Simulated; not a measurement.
# Bi4K2Ag2, a composed functional: a self-consistent calculation at fixed positions

Program: an electronic-structure code (development build), plane waves with its own PAW datasets. The system is an isolated atom, molecule or cluster in a periodic box.

## Input

Lengths are in Å, energies in eV and positions fractional. Keys for the starting density, mixing and convergence are left out.

```yaml
crystal:
  lattice:
    - [16.962197, 0.0, 0.0]
    - [0.0, 16.962197, 0.0]
    - [0.0, 0.0, 16.962197]
  atoms:
    - { symbol: Bi, position: [0.298907533, 0.44104847, 0.495207841] }
    - { symbol: K, position: [0.5, 0.5, 0.5] }
    - { symbol: Bi, position: [0.606388369, 0.46037364, 0.679521638] }
    - { symbol: Ag, position: [0.608848216, 0.328708716, 0.587364739] }
    - { symbol: Bi, position: [0.606388369, 0.46037364, 0.310894045] }
    - { symbol: Ag, position: [0.603928522, 0.328708716, 0.403050943] }
    - { symbol: Bi, position: [0.606388369, 0.685053148, 0.495207841] }
    - { symbol: K, position: [0.712776738, 0.5, 0.490415683] }
kpoints:
  mp_grid: { grid: [1, 1, 1], shift: [0.0, 0.0, 0.0] }
magnetization:
  spin_polarized: false
scf:
  occupations: { method: gaussian, width: 0.1099 }
  lower_state_search: "off"
hamiltonian:
  pseudopotentials: { kind: paw }
  xc:
    exchange: { pbe: { weight: 1.0, kappa: 0.51, mu: 0.1256 } }
    correlation: lyp
basis:
  ecutwfc: 420
```

## Result

- Free energy: -66863.4717 eV per cell, -8357.9340 eV per atom (its zero depends on the PAW datasets)
- Energy extrapolated to zero smearing: -66863.3267 eV per cell
- Valence electrons: 116
- k-points at the start of the run: 1
- Spin: not polarised

Electrons near each atom are the smooth valence density's integral over a sphere (radii in Å: Bi 1.40, K 1.40, Ag 1.40). The spheres may overlap, only waves up to 11 Å⁻¹ are summed, and the values aren't ionic charges.

| Atom | Electrons |
|---|---|
| Bi 1 | 12.67 |
| K 2 | 7.82 |
| Bi 3 | 12.73 |
| Ag 4 | 17.91 |
| Bi 5 | 12.73 |
| Ag 6 | 17.91 |
| Bi 7 | 12.68 |
| K 8 | 7.81 |

Long-wave Fourier components of the smooth valence density, as its integral over the cell times exp(-iG·r), in electrons:

| h k l | d, Å | Re | Im |
|---|---|---|---|
| 0 0 1 | 16.962 | -89.7 | -2.70 |
| 0 1 0 | 16.962 | -83.1 | -32.0 |
| 1 0 0 | 16.962 | -79.2 | 44.8 |
| 0 1 1 | 11.994 | 61.1 | 23.9 |
| 0 1 -1 | 11.994 | 62.4 | 20.1 |
| 1 0 1 | 11.994 | 60.2 | -27.8 |
| 1 0 -1 | 11.994 | 58.4 | -31.4 |
| 1 1 0 | 11.994 | 66.0 | -4.80 |
| 1 -1 0 | 11.994 | 43.2 | -49.3 |
| 1 1 1 | 9.793 | -43.9 | -0.91 |
| 1 1 -1 | 9.793 | -44.0 | 1.13 |
| 1 -1 1 | 9.793 | -34.1 | 28.2 |
| 1 -1 -1 | 9.793 | -31.8 | 30.4 |
| 0 0 2 | 8.481 | 39.1 | 2.35 |

This state isn't known to be the ground state.
